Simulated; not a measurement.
# Na5ReO6, PBE with spin-orbit coupling: a self-consistent calculation at fixed positions

Program: an electronic-structure code (development build), plane waves with its own PAW datasets. The cell is strained, with displaced atoms. It was generated, and needn't be a real material.

## Input

Lengths are in Å, energies in eV and positions fractional. Keys for the starting density, mixing and convergence are left out.

```yaml
crystal:
  lattice:
    - [2.917034, 4.482692, -0.00986]
    - [2.945192, -4.501035, -0.026219]
    - [2.105324, -0.016291, -5.420746]
  atoms:
    - { symbol: Na, position: [0.658568, 0.316618, 0.005018] }
    - { symbol: Na, position: [0.32688, 0.660117, 0.004754] }
    - { symbol: Na, position: [0.826724, 0.170035, 0.492092] }
    - { symbol: Na, position: [0.178354, 0.829551, 0.504672] }
    - { symbol: Na, position: [0.499846, 0.500073, 0.499615] }
    - { symbol: Re, position: [0.004064, 0.005324, 0.978567] }
    - { symbol: O, position: [0.655339, 0.926043, 0.218938] }
    - { symbol: O, position: [0.070282, 0.346409, 0.780514] }
    - { symbol: O, position: [0.349091, 0.069304, 0.789437] }
    - { symbol: O, position: [0.918987, 0.657246, 0.21295] }
    - { symbol: O, position: [0.791822, 0.793896, 0.804959] }
    - { symbol: O, position: [0.192864, 0.199041, 0.20452] }
kpoints:
  mp_grid: { grid: [4, 4, 4], shift: [0.0, 0.5, 0.0] }
magnetization:
  noncollinear: true
  spin_orbit: true
scf:
  occupations: { method: fermi_dirac }
hamiltonian:
  pseudopotentials: { kind: paw_fr }
  xc: pbe
basis:
  ecutwfc: 420
```

## Result

- Free energy: -21736.6076 eV per cell, -1811.3840 eV per atom (its zero depends on the PAW datasets)
- Energy extrapolated to zero smearing: -21736.6076 eV per cell
- Valence electrons: 96
- k-points at the start of the run: 32
- Spin: spinor wavefunctions, with every site's spin moment under 0.01 μB

Electrons near each atom are the smooth valence density's integral over a sphere (radii in Å: Na 1.40, Re 1.40, O 0.95). The spheres may overlap, only waves up to 11 Å⁻¹ are summed, and the values aren't ionic charges.

| Atom | Electrons |
|---|---|
| Na 1 | 8.63 |
| Na 2 | 8.62 |
| Na 3 | 8.47 |
| Na 4 | 8.42 |
| Na 5 | 8.54 |
| Re 6 | 15.08 |
| O 7 | 5.74 |
| O 8 | 5.80 |
| O 9 | 5.80 |
| O 10 | 5.74 |
| O 11 | 5.75 |
| O 12 | 5.69 |

Long-wave Fourier components of the smooth valence density, as the integral over the cell of the density times exp(-iG·r), in electrons:

| h k l | d, Å | Re | Im |
|---|---|---|---|
| 0 0 1 | 5.408 | 12.2 | 0.58 |
| 0 1 0 | 4.670 | 10.5 | -0.61 |
| 1 0 0 | 4.651 | 9.32 | -0.17 |
| 1 -1 0 | 4.492 | 9.66 | 0.75 |
| 0 1 1 | 4.266 | 8.29 | 0.71 |
| 1 0 1 | 4.240 | 9.29 | 0.98 |
| 1 -1 -1 | 3.461 | 4.38 | -0.95 |
| 1 -1 1 | 3.449 | 5.39 | 0.45 |
| 0 1 -1 | 3.084 | 0.90 | -1.33 |
| 1 0 -1 | 3.083 | -0.41 | -1.11 |
| 1 1 1 | 2.900 | -1.06 | 1.61 |
| 0 1 2 | 2.748 | -3.51 | 2.45 |
| 1 0 2 | 2.738 | -5.97 | 1.04 |
| 1 1 0 | 2.726 | 17.2 | 0.26 |

This state isn't known to be the ground state.
